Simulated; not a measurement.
# Si2Lu2N2, a composed functional: a self-consistent calculation at fixed positions

Program: an electronic-structure code (development build), plane waves with its own PAW datasets. The cell is a known structure type with other elements put in, at an estimated volume. It was generated, and needn't be a real material.

## Input

Lengths are in Å, energies in eV and positions fractional. Keys for the starting density, mixing and convergence are left out.

```yaml
crystal:
  lattice:
    - [3.527791, 0.0, 0.0]
    - [0.0, 3.527791, 0.0]
    - [0.0, 0.0, 7.46864]
  atoms:
    - { symbol: Si, position: [0.0, 0.5, 0.0839] }
    - { symbol: Si, position: [0.5, 0.0, 0.9161] }
    - { symbol: Lu, position: [0.0, 0.5, 0.6503] }
    - { symbol: Lu, position: [0.5, 0.0, 0.3497] }
    - { symbol: "N", position: [0.0, 0.5, 0.33] }
    - { symbol: "N", position: [0.5, 0.0, 0.67] }
kpoints:
  mp_grid: { grid: [5, 5, 3], shift: [0.5, 0.5, 0.5] }
magnetization:
  spin_polarized: false
scf:
  occupations: { method: fermi_dirac }
  lower_state_search: "off"
hamiltonian:
  pseudopotentials: { kind: paw }
  xc: { exchange: { slater: 0.34, b88: 0.66 }, correlation: pbe }
basis:
  ecutwfc: 420
```

## Result

- Free energy: -31301.6939 eV per cell, -5216.9490 eV per atom (its zero depends on the PAW datasets)
- Energy extrapolated to zero smearing: -31301.6506 eV per cell
- Valence electrons: 68
- k-points at the start of the run: 12
- Spin: not polarised

Electrons near each atom are the smooth valence density's integral over a sphere (radii in Å: Si 1.40, Lu 1.40, N 1.02). The spheres may overlap, only waves up to 11 Å⁻¹ are summed, and the values aren't ionic charges.

| Atom | Electrons |
|---|---|
| Si 1 | 3.54 |
| Si 2 | 3.54 |
| Lu 3 | 22.97 |
| Lu 4 | 22.97 |
| N 5 | 4.87 |
| N 6 | 4.87 |

Long-wave Fourier components of the smooth valence density, as its integral over the cell times exp(-iG·r), in electrons:

| h k l | d, Å | Re | Im |
|---|---|---|---|
| 0 0 1 | 7.469 | -26.0 | 0.00 |
| 0 0 2 | 3.734 | -14.3 | 0.00 |
| 0 1 1 | 3.190 | 0.00 | -21.4 |
| 0 1 -1 | 3.190 | 0.00 | 21.4 |
| 1 0 1 | 3.190 | 0.00 | 21.4 |
| 1 0 -1 | 3.190 | 0.00 | -21.4 |
| 0 1 2 | 2.564 | 0.00 | 25.4 |
| 0 1 -2 | 2.564 | 0.00 | -25.4 |
| 1 0 2 | 2.564 | 0.00 | -25.4 |
| 1 0 -2 | 2.564 | 0.00 | 25.4 |
| 1 1 0 | 2.494 | -37.1 | 0.00 |
| 1 -1 0 | 2.494 | -37.1 | 0.00 |
| 0 0 3 | 2.490 | 34.9 | 0.00 |
| 1 1 1 | 2.366 | 19.1 | 0.00 |

This state isn't known to be the ground state.
